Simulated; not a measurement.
# Hf3CuSi4, PBE: a self-consistent calculation at fixed positions

Program: an electronic-structure code (development build), plane waves with its own PAW datasets. The cell is a crystal's, with a point defect. It was generated, and needn't be a real material.

## Input

Lengths are in Å, energies in eV and positions fractional. Keys for the starting density, mixing and convergence are left out.

```yaml
crystal:
  lattice:
    - [0.071962, 3.584959, 0.03698]
    - [4.830722, -1.699456, -0.030771]
    - [-1.851242, 1.675778, -7.990583]
  atoms:
    - { symbol: Hf, position: [0.14108, 0.837743, 0.618242] }
    - { symbol: Hf, position: [0.88541, 0.156877, 0.387286] }
    - { symbol: Hf, position: [0.21376, 0.635323, 0.166106] }
    - { symbol: Cu, position: [0.021151, 0.989718, 0.029798] }
    - { symbol: Si, position: [0.491606, 0.409121, 0.60611] }
    - { symbol: Si, position: [0.670391, 0.622732, 0.378724] }
    - { symbol: Si, position: [0.475462, 0.760632, 0.85814] }
    - { symbol: Si, position: [0.519438, 0.192979, 0.153009] }
kpoints:
  mp_grid: { grid: [5, 4, 3], shift: [0.5, 0.5, 0.0] }
magnetization:
  spin_polarized: false
scf:
  occupations: { method: fermi_dirac, width: 0.0179 }
  lower_state_search: "off"
hamiltonian:
  pseudopotentials: { kind: paw }
  xc: pbe
basis:
  ecutwfc: 420
```

## Result

- Free energy: -56333.9522 eV per cell, -7041.7440 eV per atom (its zero depends on the PAW datasets)
- Energy extrapolated to zero smearing: -56333.9500 eV per cell
- Valence electrons: 113
- k-points at the start of the run: 30
- Spin: not polarised

Electrons near each atom are the smooth valence density's integral over a sphere (radii in Å: Hf 1.40, Cu 1.40, Si 1.40). The spheres may overlap, only waves up to 11 Å⁻¹ are summed, and the values aren't ionic charges.

| Atom | Electrons |
|---|---|
| Hf 1 | 24.08 |
| Hf 2 | 24.28 |
| Hf 3 | 24.24 |
| Cu 4 | 19.16 |
| Si 5 | 3.80 |
| Si 6 | 4.12 |
| Si 7 | 3.53 |
| Si 8 | 4.07 |

Long-wave Fourier components of the smooth valence density, as its integral over the cell times exp(-iG·r), in electrons:

| h k l | d, Å | Re | Im |
|---|---|---|---|
| 0 0 1 | 8.012 | -7.31 | -24.2 |
| 0 1 0 | 4.738 | 23.1 | 18.3 |
| 0 1 -1 | 4.554 | 6.86 | 0.93 |
| 0 0 2 | 4.006 | 9.28 | -23.5 |
| 0 1 1 | 3.726 | -14.6 | 16.2 |
| 0 1 -2 | 3.471 | -17.3 | -12.6 |
| 1 0 0 | 3.385 | 40.2 | -21.1 |
| 1 -1 1 | 3.285 | 39.0 | 10.1 |
| 1 0 1 | 3.250 | 0.44 | -18.4 |
| 1 -1 0 | 3.208 | -8.34 | 5.53 |
| 1 0 -1 | 3.001 | -4.40 | -2.48 |
| 1 -1 2 | 2.896 | -8.38 | 6.00 |
| 0 1 2 | 2.766 | 56.1 | -1.61 |
| 1 -1 -1 | 2.743 | -15.5 | -6.87 |

This state isn't known to be the ground state.
